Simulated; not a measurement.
# N3C2H7, PBE0: a self-consistent calculation at fixed positions

Program: an electronic-structure code (development build), plane waves with its own PAW datasets. The system is an isolated atom, molecule or cluster in a periodic box.

## Input

Lengths are in Å, energies in eV and positions fractional. Keys for the starting density, mixing and convergence are left out.

```yaml
crystal:
  lattice:
    - [13.493992, 0.0, 0.0]
    - [0.0, 15.060318, 0.0]
    - [0.0, 0.0, 13.081979]
  atoms:
    - { symbol: "N", position: [0.436814479, 0.516063588, 0.52863806] }
    - { symbol: C, position: [0.457964394, 0.592138837, 0.498749413] }
    - { symbol: "N", position: [0.561260742, 0.624698884, 0.49320675] }
    - { symbol: "N", position: [0.505008724, 0.452692483, 0.562642573] }
    - { symbol: C, position: [0.534052352, 0.401276613, 0.468560093] }
    - { symbol: H, position: [0.401349438, 0.640392308, 0.477730814] }
    - { symbol: H, position: [0.589865014, 0.619094406, 0.566676149] }
    - { symbol: H, position: [0.598650562, 0.577637097, 0.456209073] }
    - { symbol: H, position: [0.568513016, 0.483184023, 0.586010159] }
    - { symbol: H, position: [0.472217567, 0.367261253, 0.439748889] }
    - { symbol: H, position: [0.56044141, 0.449473985, 0.413989841] }
    - { symbol: H, position: [0.593195914, 0.359607692, 0.491055365] }
kpoints:
  mp_grid: { grid: [1, 1, 1], shift: [0, 0, 0] }
magnetization:
  spin_polarized: true
scf:
  occupations: { method: fermi_dirac }
hamiltonian:
  pseudopotentials: { kind: paw }
  xc: pbe0
total_charge: 1
basis:
  ecutwfc: 420
```

## Result

- Free energy: -1757.2026 eV per cell, -146.4335 eV per atom (its zero depends on the PAW datasets)
- Energy extrapolated to zero smearing: -1757.2026 eV per cell
- Valence electrons: 29
- k-points at the start of the run: 1
- Spin: collinear
- Total spin moment of the cell: about 1.0 μB

Electrons near each atom are the smooth valence density's integral over a sphere (radii in Å: N 1.02, C 1.06, H 0.66). The spheres may overlap, only waves up to 11 Å⁻¹ are summed, and the values aren't ionic charges. The spin moments are the program's own, from other spheres that don't overlap.

| Atom | Electrons | Spin moment, μB |
|---|---|---|
| N 1 | 5.47 | 0.18 |
| C 2 | 4.89 | 0.01 |
| N 3 | 5.43 | 0.02 |
| N 4 | 5.39 | 0.13 |
| C 5 | 4.72 | 0.00 |
| H 6 | 0.86 | 0.00 |
| H 7 | 0.92 | 0.00 |
| H 8 | 1.01 | 0.00 |
| H 9 | 0.94 | 0.02 |
| H 10 | 0.92 | 0.00 |
| H 11 | 0.89 | 0.01 |
| H 12 | 0.91 | 0.00 |

Long-wave Fourier components of the smooth valence density, as its integral over the cell times exp(-iG·r), in electrons:

| h k l | d, Å | Re | Im |
|---|---|---|---|
| 0 1 0 | 15.060 | -24.1 | 2.33 |
| 1 0 0 | 13.494 | -26.7 | 1.43 |
| 0 0 1 | 13.082 | -27.4 | 1.26 |
| 1 1 0 | 10.050 | 22.3 | -2.55 |
| 1 -1 0 | 10.050 | 22.1 | 1.14 |
| 0 1 1 | 9.876 | 22.5 | -3.95 |
| 0 1 -1 | 9.876 | 22.9 | -0.96 |
| 1 0 1 | 9.393 | 25.6 | -2.51 |
| 1 0 -1 | 9.393 | 24.8 | -0.06 |
| 1 1 1 | 7.970 | -21.3 | 3.92 |
| 1 1 -1 | 7.970 | -20.8 | 1.23 |
| 1 -1 1 | 7.970 | -21.3 | 0.15 |
| 1 -1 -1 | 7.970 | -20.3 | -2.93 |
| 0 2 0 | 7.530 | 12.5 | -2.73 |

This state isn't known to be the ground state.
